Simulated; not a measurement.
# Fe2C2O6, r2SCAN: a self-consistent calculation at fixed positions

Program: an electronic-structure code (development build), plane waves with its own PAW datasets. The cell is a known structure type with other elements put in, at an estimated volume. It was generated, and needn't be a real material.

## Input

Lengths are in Å, energies in eV and positions fractional. Keys for the starting density, mixing and convergence are left out.

```yaml
crystal:
  lattice:
    - [4.519868, 0.0, 0.0]
    - [-2.259934, 3.914322, 0.0]
    - [-2.259934, 1.304774, 4.883281]
  symmetry: { detect: false, time_reversal: true }
  atoms:
    - { symbol: Fe, position: [0.0, 0.0, 0.0], spin: 4.0 }
    - { symbol: Fe, position: [0.5, 0.5, 0.5], spin: 4.0 }
    - { symbol: C, position: [0.25, 0.75, 0.75] }
    - { symbol: C, position: [0.75, 0.25, 0.25] }
    - { symbol: O, position: [0.5274, 0.75, 0.75] }
    - { symbol: O, position: [0.25, 0.0274, 0.75] }
    - { symbol: O, position: [0.9726, 0.4726, 0.75] }
    - { symbol: O, position: [0.4726, 0.25, 0.25] }
    - { symbol: O, position: [0.75, 0.9726, 0.25] }
    - { symbol: O, position: [0.0274, 0.5274, 0.25] }
kpoints:
  mp_grid: { grid: [5, 5, 4], shift: [0.5, 0.5, 0.5] }
magnetization:
  spin_polarized: true
  magnetic_field: 32.79
scf:
  occupations: { method: fermi_dirac }
  lower_state_search: standard
hamiltonian:
  pseudopotentials: { kind: paw }
  xc: r2scan
basis:
  ecutwfc: 500
```

## Result

- Free energy: -12884.7467 eV per cell, -1288.4747 eV per atom (its zero depends on the PAW datasets)
- Energy extrapolated to zero smearing: -12884.7420 eV per cell
- Valence electrons: 76
- k-points at the start of the run: 50
- Spin: collinear
- Total spin moment of the cell: about 0.0 μB

Electrons near each atom are the smooth valence density's integral over a sphere (radii in Å: Fe 1.40, C 1.06, O 0.95). The spheres may overlap, only waves up to 11 Å⁻¹ are summed, and the values aren't ionic charges. The spin moments are the program's own, from other spheres that don't overlap.

| Atom | Electrons | Spin moment, μB |
|---|---|---|
| Fe 1 | 15.72 | 3.37 |
| Fe 2 | 15.72 | -3.37 |
| C 3 | 6.37 | 0.00 |
| C 4 | 6.37 | 0.00 |
| O 5 | 6.11 | 0.00 |
| O 6 | 6.11 | 0.00 |
| O 7 | 6.11 | 0.00 |
| O 8 | 6.11 | 0.00 |
| O 9 | 6.11 | 0.00 |
| O 10 | 6.11 | 0.00 |

Long-wave Fourier components of the smooth valence density, as its integral over the cell times exp(-iG·r), in electrons:

| h k l | d, Å | Re | Im |
|---|---|---|---|
| 0 1 0 | 3.782 | 0.03 | 0.00 |
| 1 0 0 | 3.782 | -0.03 | 0.00 |
| 0 1 1 | 3.452 | 13.4 | 0.00 |
| 1 0 -1 | 3.452 | 13.4 | 0.00 |
| 1 -1 0 | 3.452 | 13.3 | 0.00 |
| 0 1 -1 | 2.674 | 30.1 | 0.00 |
| 1 0 1 | 2.674 | 30.1 | 0.00 |
| 1 -1 -2 | 2.674 | 30.2 | 0.00 |
| 0 0 2 | 2.442 | -6.08 | 0.00 |
| 0 1 2 | 2.346 | -0.17 | 0.00 |
| 1 0 -2 | 2.346 | 0.18 | 0.00 |
| 1 1 0 | 2.260 | 12.4 | 0.00 |
| 1 -2 -1 | 2.260 | 12.3 | 0.00 |
| 2 -1 -1 | 2.260 | 12.3 | 0.00 |

This state isn't known to be the ground state.
